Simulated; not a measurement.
# Hg2, PBE: a self-consistent calculation at fixed positions

Program: an electronic-structure code (development build), plane waves with its own PAW datasets. The cell is a crystal's, with a point defect. It was generated, and needn't be a real material.

## Input

Lengths are in Å, energies in eV and positions fractional. Keys for the starting density, mixing and convergence are left out.

```yaml
crystal:
  lattice:
    - [4.951792, -0.04579, 0.083678]
    - [-2.515551, 4.183214, -0.126612]
    - [0.059939, -0.070118, 3.540789]
  atoms:
    - { symbol: Hg, position: [0.278185, 0.676471, 0.557226] }
    - { symbol: Hg, position: [0.657249, 0.37679, 0.497997] }
kpoints:
  mp_grid: { grid: [4, 4, 5], shift: [0.5, 0.5, 0.0] }
magnetization:
  spin_polarized: false
scf:
  occupations: { method: fermi_dirac }
  lower_state_search: "off"
hamiltonian:
  pseudopotentials: { kind: paw }
  xc: pbe
basis:
  ecutwfc: 420
```

## Result

- Free energy: -27626.5012 eV per cell, -13813.2506 eV per atom (its zero depends on the PAW datasets)
- Energy extrapolated to zero smearing: -27626.4899 eV per cell
- Valence electrons: 40
- k-points at the start of the run: 40
- Spin: not polarised

Electrons near each atom are the smooth valence density's integral over a sphere (radii in Å: Hg 1.40). The spheres may overlap, only waves up to 11 Å⁻¹ are summed, and the values aren't ionic charges.

| Atom | Electrons |
|---|---|
| Hg 1 | 18.57 |
| Hg 2 | 18.57 |

Long-wave Fourier components of the smooth valence density, as its integral over the cell times exp(-iG·r), in electrons:

| h k l | d, Å | Re | Im |
|---|---|---|---|
| 1 -1 0 | 4.286 | -15.5 | -6.02 |
| 1 0 0 | 4.220 | -11.3 | -2.32 |
| 0 1 0 | 4.157 | -17.9 | 3.02 |
| 0 0 1 | 3.537 | -27.3 | 4.79 |
| 1 -1 1 | 2.797 | 8.47 | 1.69 |
| 0 1 -1 | 2.748 | 16.9 | 0.10 |
| 1 0 1 | 2.722 | 12.3 | 0.36 |
| 1 0 -1 | 2.700 | 4.07 | 1.61 |
| 1 -1 -1 | 2.664 | 13.1 | 7.90 |
| 0 1 1 | 2.643 | 9.01 | -3.19 |
| 2 -1 0 | 2.474 | 17.1 | 11.0 |
| 1 -2 0 | 2.437 | 17.5 | 10.4 |
| 1 1 0 | 2.400 | 19.3 | 0.69 |
| 2 -2 0 | 2.143 | -5.48 | -5.01 |

This state isn't known to be the ground state.
